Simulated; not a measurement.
# W4Zr2, PBE: a self-consistent calculation at fixed positions

Program: an electronic-structure code (development build), plane waves with its own PAW datasets. The cell matches entry 4031775 of the Crystallography Open Database, at 0.995 times its volume per atom.

## Input

Lengths are in Å, energies in eV and positions fractional. Keys for the starting density, mixing and convergence are left out.

```yaml
crystal:
  lattice:
    - [0.0, 3.808897, 3.808897]
    - [3.808897, 0.0, 3.808897]
    - [3.808897, 3.808897, 0.0]
  atoms:
    - { symbol: W, position: [0.625, 0.625, 0.625] }
    - { symbol: W, position: [0.125, 0.625, 0.625] }
    - { symbol: W, position: [0.625, 0.625, 0.125] }
    - { symbol: W, position: [0.625, 0.125, 0.625] }
    - { symbol: Zr, position: [0.0, 0.0, 0.0] }
    - { symbol: Zr, position: [0.25, 0.25, 0.25] }
kpoints:
  mp_grid: { grid: [4, 4, 4], shift: [0.0, 0.0, 0.0] }
magnetization:
  spin_polarized: false
scf:
  occupations: { method: fermi_dirac }
  lower_state_search: "off"
hamiltonian:
  pseudopotentials: { kind: paw }
  xc: pbe
basis:
  ecutwfc: 420
```

## Result

- Free energy: -49907.9482 eV per cell, -8317.9914 eV per atom (its zero depends on the PAW datasets)
- Energy extrapolated to zero smearing: -49907.9211 eV per cell
- Valence electrons: 80
- k-points at the start of the run: 8
- Spin: not polarised

Electrons near each atom are the smooth valence density's integral over a sphere (radii in Å: W 1.40, Zr 1.40). The spheres may overlap, only waves up to 11 Å⁻¹ are summed, and the values aren't ionic charges.

| Atom | Electrons |
|---|---|
| W 1 | 12.66 |
| W 2 | 12.66 |
| W 3 | 12.66 |
| W 4 | 12.66 |
| Zr 5 | 9.99 |
| Zr 6 | 9.99 |

Long-wave Fourier components of the smooth valence density, as its integral over the cell times exp(-iG·r), in electrons:

| h k l | d, Å | Re | Im |
|---|---|---|---|
| 1 1 1 | 4.398 | -6.04 | -6.04 |
| 0 0 1 | 4.398 | -6.04 | 6.04 |
| 0 1 0 | 4.398 | -6.04 | 6.04 |
| 1 0 0 | 4.398 | -6.04 | 6.04 |
| 1 1 2 | 2.693 | 10.3 | 0.00 |
| 1 2 1 | 2.693 | 10.3 | 0.00 |
| 1 -1 0 | 2.693 | 10.3 | 0.00 |
| 2 1 1 | 2.693 | 10.3 | 0.00 |
| 0 1 -1 | 2.693 | 10.3 | 0.00 |
| 1 0 -1 | 2.693 | 10.3 | 0.00 |
| 1 2 2 | 2.297 | 11.1 | -11.1 |
| 1 -1 1 | 2.297 | 11.1 | -11.1 |
| 1 -1 -1 | 2.297 | 11.1 | 11.1 |
| 2 1 2 | 2.297 | 11.1 | -11.1 |

This state isn't known to be the ground state.
